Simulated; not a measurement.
# Tm2Bi2O8, BLYP: a self-consistent calculation at fixed positions

Program: an electronic-structure code (development build), plane waves with its own PAW datasets. The cell is disordered. It was generated, and needn't be a real material.

## Input

Lengths are in Å, energies in eV and positions fractional. Keys for the starting density, mixing and convergence are left out.

```yaml
crystal:
  lattice:
    - [6.722806, 0.090927, -0.655703]
    - [0.213714, 5.258866, -0.09027]
    - [-0.312259, 0.024745, 5.089752]
  atoms:
    - { symbol: Tm, position: [0.98831, 0.471366, 0.865384] }
    - { symbol: Tm, position: [0.618575, 0.370643, 0.354773] }
    - { symbol: Bi, position: [0.147813, 0.886805, 0.57334] }
    - { symbol: Bi, position: [0.383052, 0.239906, 0.809293] }
    - { symbol: O, position: [0.417479, 0.890313, 0.110691] }
    - { symbol: O, position: [0.236698, 0.570137, 0.287234] }
    - { symbol: O, position: [0.794647, 0.897355, 0.36237] }
    - { symbol: O, position: [0.989823, 0.876321, 0.145931] }
    - { symbol: O, position: [0.483768, 0.835389, 0.471855] }
    - { symbol: O, position: [0.114479, 0.277732, 0.345326] }
    - { symbol: O, position: [0.696225, 0.965062, 0.013576] }
    - { symbol: O, position: [0.692796, 0.272159, 0.873499] }
kpoints:
  mp_grid: { grid: [3, 4, 4], shift: [0.0, 0.0, 0.5] }
magnetization:
  spin_polarized: false
scf:
  occupations: { method: gaussian, width: 0.0492 }
  lower_state_search: "off"
hamiltonian:
  pseudopotentials: { kind: paw }
  xc: blyp
basis:
  ecutwfc: 420
```

## Result

- Free energy: -55254.3499 eV per cell, -4604.5292 eV per atom (its zero depends on the PAW datasets)
- Energy extrapolated to zero smearing: -55254.3270 eV per cell
- Valence electrons: 124
- k-points at the start of the run: 24
- Spin: not polarised

Electrons near each atom are the smooth valence density's integral over a sphere (radii in Å: Tm 1.40, Bi 1.40, O 0.95). The spheres may overlap, only waves up to 11 Å⁻¹ are summed, and the values aren't ionic charges.

| Atom | Electrons |
|---|---|
| Tm 1 | 20.89 |
| Tm 2 | 20.75 |
| Bi 3 | 12.89 |
| Bi 4 | 13.05 |
| O 5 | 5.36 |
| O 6 | 5.45 |
| O 7 | 5.38 |
| O 8 | 5.44 |
| O 9 | 5.40 |
| O 10 | 5.45 |
| O 11 | 5.34 |
| O 12 | 5.64 |

Long-wave Fourier components of the smooth valence density, as its integral over the cell times exp(-iG·r), in electrons:

| h k l | d, Å | Re | Im |
|---|---|---|---|
| 1 0 0 | 6.661 | 1.14 | 0.35 |
| 0 1 0 | 5.256 | -9.44 | -13.9 |
| 0 0 1 | 5.035 | -1.61 | -4.12 |
| 1 0 -1 | 4.360 | 0.09 | -8.89 |
| 1 1 0 | 4.239 | 0.94 | 7.91 |
| 1 -1 0 | 4.022 | -17.2 | -18.0 |
| 1 0 1 | 3.744 | 20.2 | 17.9 |
| 0 1 -1 | 3.647 | -12.0 | -0.79 |
| 0 1 1 | 3.625 | 2.97 | -8.91 |
| 1 1 -1 | 3.425 | -28.1 | 28.4 |
| 2 0 0 | 3.330 | 12.8 | -17.4 |
| 1 -1 -1 | 3.291 | -19.6 | 22.2 |
| 1 1 1 | 3.087 | -20.1 | -16.0 |
| 1 -1 1 | 3.013 | -8.32 | -3.21 |

This state isn't known to be the ground state.
